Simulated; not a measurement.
# AuPt3, PBE: a self-consistent calculation at fixed positions

Program: an electronic-structure code (development build), plane waves with its own PAW datasets. The cell is a known structure type with other elements put in, then strained and with its atoms displaced. It was generated, and needn't be a real material.

## Input

Lengths are in Å, energies in eV and positions fractional. Keys for the starting density, mixing and convergence are left out.

```yaml
crystal:
  lattice:
    - [3.828824, -2.6e-05, -0.028885]
    - [-2.6e-05, 3.851687, 0.01696]
    - [-0.028885, 0.01696, 3.862518]
  atoms:
    - { symbol: Au, position: [0.022542, 0.995172, 0.997772] }
    - { symbol: Pt, position: [0.018163, 0.503151, 0.522523] }
    - { symbol: Pt, position: [0.485016, 0.004378, 0.492729] }
    - { symbol: Pt, position: [0.467527, 0.510149, 0.049136] }
kpoints:
  mp_grid: { grid: [5, 5, 5], shift: [0.0, 0.0, 0.0] }
magnetization:
  spin_polarized: false
scf:
  occupations: { method: fermi_dirac }
  lower_state_search: "off"
hamiltonian:
  pseudopotentials: { kind: paw }
  xc: pbe
basis:
  ecutwfc: 420
```

## Result

- Free energy: -50716.4515 eV per cell, -12679.1129 eV per atom (its zero depends on the PAW datasets)
- Energy extrapolated to zero smearing: -50716.3658 eV per cell
- Valence electrons: 73
- k-points at the start of the run: 63
- Spin: not polarised

Electrons near each atom are the smooth valence density's integral over a sphere (radii in Å: Au 1.40, Pt 1.40). The spheres may overlap, only waves up to 11 Å⁻¹ are summed, and the values aren't ionic charges.

| Atom | Electrons |
|---|---|
| Au 1 | 18.33 |
| Pt 2 | 17.32 |
| Pt 3 | 17.33 |
| Pt 4 | 17.37 |

Long-wave Fourier components of the smooth valence density, as its integral over the cell times exp(-iG·r), in electrons:

| h k l | d, Å | Re | Im |
|---|---|---|---|
| 0 0 1 | 3.862 | 0.42 | -2.54 |
| 0 1 0 | 3.852 | 0.93 | 1.15 |
| 1 0 0 | 3.829 | 1.01 | -7.32 |
| 1 0 -1 | 2.740 | 1.97 | -6.32 |
| 0 1 1 | 2.739 | 1.37 | 2.31 |
| 1 1 0 | 2.715 | 0.77 | 0.85 |
| 0 1 -1 | 2.715 | 1.07 | -0.30 |
| 1 -1 0 | 2.715 | 0.43 | 0.52 |
| 1 0 1 | 2.699 | 1.01 | 3.51 |
| 1 -1 -1 | 2.239 | 29.9 | 3.55 |
| 1 1 -1 | 2.226 | 30.2 | 2.46 |
| 1 1 1 | 2.217 | 30.4 | -3.27 |
| 1 -1 1 | 2.204 | 30.2 | -2.09 |
| 0 0 2 | 1.931 | 23.2 | -4.42 |

This state isn't known to be the ground state.
